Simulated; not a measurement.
# Sn4F10O2, LDA: a self-consistent calculation at fixed positions

Program: an electronic-structure code (development build), plane waves with its own PAW datasets. The cell is strained, with displaced atoms. It was generated, and needn't be a real material.

## Input

Lengths are in Å, energies in eV and positions fractional. Keys for the starting density, mixing and convergence are left out.

```yaml
crystal:
  lattice:
    - [4.419472, 3.348416, 0.09481]
    - [4.395158, -3.314889, 0.070655]
    - [-0.971196, -3.361919, -7.555479]
  atoms:
    - { symbol: Sn, position: [0.688623, 0.028637, 0.664273] }
    - { symbol: Sn, position: [0.295255, 0.966455, 0.326987] }
    - { symbol: Sn, position: [0.991055, 0.505183, 0.49253] }
    - { symbol: Sn, position: [0.498044, 0.489015, 0.995026] }
    - { symbol: F, position: [0.777638, 0.2681, 0.507214] }
    - { symbol: F, position: [0.228301, 0.719384, 0.497238] }
    - { symbol: F, position: [0.155426, 0.381512, 0.760276] }
    - { symbol: F, position: [0.853351, 0.60246, 0.237826] }
    - { symbol: F, position: [0.083658, 0.877053, 0.794565] }
    - { symbol: F, position: [0.329169, 0.705742, 0.204219] }
    - { symbol: F, position: [0.909238, 0.112605, 0.203212] }
    - { symbol: F, position: [0.673862, 0.307107, 0.798752] }
    - { symbol: F, position: [0.661024, 0.795913, 0.851557] }
    - { symbol: F, position: [0.343493, 0.198672, 0.154507] }
    - { symbol: O, position: [0.707578, 0.789834, 0.503772] }
    - { symbol: O, position: [0.303175, 0.186332, 0.498832] }
kpoints:
  mp_grid: { grid: [4, 4, 3], shift: [0.0, 0.5, 0.5] }
magnetization:
  spin_polarized: false
scf:
  occupations: { method: fermi_dirac }
  lower_state_search: "off"
hamiltonian:
  pseudopotentials: { kind: paw }
  xc: lda
basis:
  ecutwfc: 420
```

## Result

- Free energy: -32569.0027 eV per cell, -2035.5627 eV per atom (its zero depends on the PAW datasets)
- Energy extrapolated to zero smearing: -32569.0027 eV per cell
- Valence electrons: 138
- k-points at the start of the run: 24
- Spin: not polarised

Electrons near each atom are the smooth valence density's integral over a sphere (radii in Å: Sn 1.40, F 0.96, O 0.95). The spheres may overlap, only waves up to 11 Å⁻¹ are summed, and the values aren't ionic charges.

| Atom | Electrons |
|---|---|
| Sn 1 | 13.07 |
| Sn 2 | 13.24 |
| Sn 3 | 12.97 |
| Sn 4 | 11.84 |
| F 5 | 6.76 |
| F 6 | 6.76 |
| F 7 | 6.67 |
| F 8 | 6.70 |
| F 9 | 6.71 |
| F 10 | 6.74 |
| F 11 | 6.74 |
| F 12 | 6.68 |
| F 13 | 6.70 |
| F 14 | 6.71 |
| O 15 | 5.80 |
| O 16 | 5.79 |

Long-wave Fourier components of the smooth valence density, as its integral over the cell times exp(-iG·r), in electrons:

| h k l | d, Å | Re | Im |
|---|---|---|---|
| 0 0 1 | 7.524 | -20.3 | -0.35 |
| 1 0 -1 | 5.163 | 2.14 | 0.79 |
| 0 1 0 | 5.114 | 0.60 | 0.17 |
| 1 0 0 | 4.868 | -2.88 | 0.38 |
| 0 1 1 | 4.858 | -3.32 | -1.69 |
| 1 1 0 | 4.362 | -1.09 | -0.05 |
| 1 1 -1 | 4.035 | 40.1 | 0.94 |
| 1 0 -2 | 3.830 | -12.3 | 0.87 |
| 0 1 -1 | 3.795 | -12.5 | -0.45 |
| 0 0 2 | 3.762 | -5.01 | 0.49 |
| 1 1 1 | 3.557 | -2.60 | 0.50 |
| 0 1 2 | 3.496 | -33.0 | -2.57 |
| 1 0 1 | 3.487 | -33.5 | -1.60 |
| 1 -1 -1 | 3.332 | 41.3 | -1.35 |

This state isn't known to be the ground state.
